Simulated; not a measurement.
# Ag6Te4Cs2, a composed functional: a self-consistent calculation at fixed positions

Program: an electronic-structure code (development build), plane waves with its own PAW datasets. The cell is a known structure type with other elements put in, at an estimated volume. It was generated, and needn't be a real material.

## Input

Lengths are in Å, energies in eV and positions fractional. Keys for the starting density, mixing and convergence are left out.

```yaml
crystal:
  lattice:
    - [0.0, 4.632396, 0.0]
    - [8.802255, -2.316198, 0.0]
    - [3.598901, 0.0, -8.462044]
  atoms:
    - { symbol: Ag, position: [0.6925, 0.385, 0.542] }
    - { symbol: Ag, position: [0.3075, 0.615, 0.458] }
    - { symbol: Te, position: [0.5204, 0.0408, 0.7735] }
    - { symbol: Te, position: [0.4796, 0.9592, 0.2265] }
    - { symbol: Te, position: [0.2018, 0.4036, 0.2991] }
    - { symbol: Te, position: [0.7982, 0.5964, 0.7009] }
    - { symbol: Ag, position: [0.0622, 0.1244, 0.5922] }
    - { symbol: Ag, position: [0.9378, 0.8756, 0.4078] }
    - { symbol: Cs, position: [0.1347, 0.2694, 0.9535] }
    - { symbol: Cs, position: [0.8653, 0.7306, 0.0465] }
    - { symbol: Ag, position: [0.5878, 0.1756, 0.3745] }
    - { symbol: Ag, position: [0.4122, 0.8244, 0.6255] }
kpoints:
  mp_grid: { grid: [4, 3, 2], shift: [0.5, 0.0, 0.0] }
magnetization:
  spin_polarized: false
scf:
  occupations: { method: fermi_dirac, width: 0.1242 }
  lower_state_search: "off"
hamiltonian:
  pseudopotentials: { kind: paw }
  xc: { exchange: { rpw86: 0.67, rpbe: 0.33 }, correlation: lyp }
basis:
  ecutwfc: 420
```

## Result

- Free energy: -85195.8257 eV per cell, -7099.6521 eV per atom (its zero depends on the PAW datasets)
- Energy extrapolated to zero smearing: -85195.8224 eV per cell
- Valence electrons: 196
- k-points at the start of the run: 12
- Spin: not polarised

Electrons near each atom are the smooth valence density's integral over a sphere (radii in Å: Ag 1.40, Te 1.40, Cs 1.40). The spheres may overlap, only waves up to 11 Å⁻¹ are summed, and the values aren't ionic charges.

| Atom | Electrons |
|---|---|
| Ag 1 | 18.04 |
| Ag 2 | 18.04 |
| Te 3 | 14.21 |
| Te 4 | 14.21 |
| Te 5 | 14.17 |
| Te 6 | 14.17 |
| Ag 7 | 18.08 |
| Ag 8 | 18.08 |
| Cs 9 | 6.69 |
| Cs 10 | 6.69 |
| Ag 11 | 18.06 |
| Ag 12 | 18.06 |

Long-wave Fourier components of the smooth valence density, as its integral over the cell times exp(-iG·r), in electrons:

| h k l | d, Å | Re | Im |
|---|---|---|---|
| 0 0 1 | 8.462 | -80.0 | 0.00 |
| 0 1 0 | 8.100 | 17.1 | 0.00 |
| 0 1 1 | 7.498 | -3.86 | 0.00 |
| 0 1 -1 | 4.961 | 9.45 | 0.00 |
| 0 1 2 | 4.552 | -5.79 | 0.00 |
| 1 0 0 | 4.454 | -18.9 | 0.00 |
| 1 -1 0 | 4.454 | -18.9 | 0.00 |
| 0 2 1 | 4.381 | 24.1 | 0.00 |
| 0 0 2 | 4.231 | 4.00 | 0.00 |
| 1 0 1 | 4.129 | -6.65 | 0.00 |
| 1 -1 -1 | 4.129 | -6.65 | 0.00 |
| 0 2 0 | 4.050 | 5.69 | 0.00 |
| 1 0 -1 | 3.777 | 16.6 | 0.00 |
| 1 -1 1 | 3.777 | 16.6 | 0.00 |

This state isn't known to be the ground state.
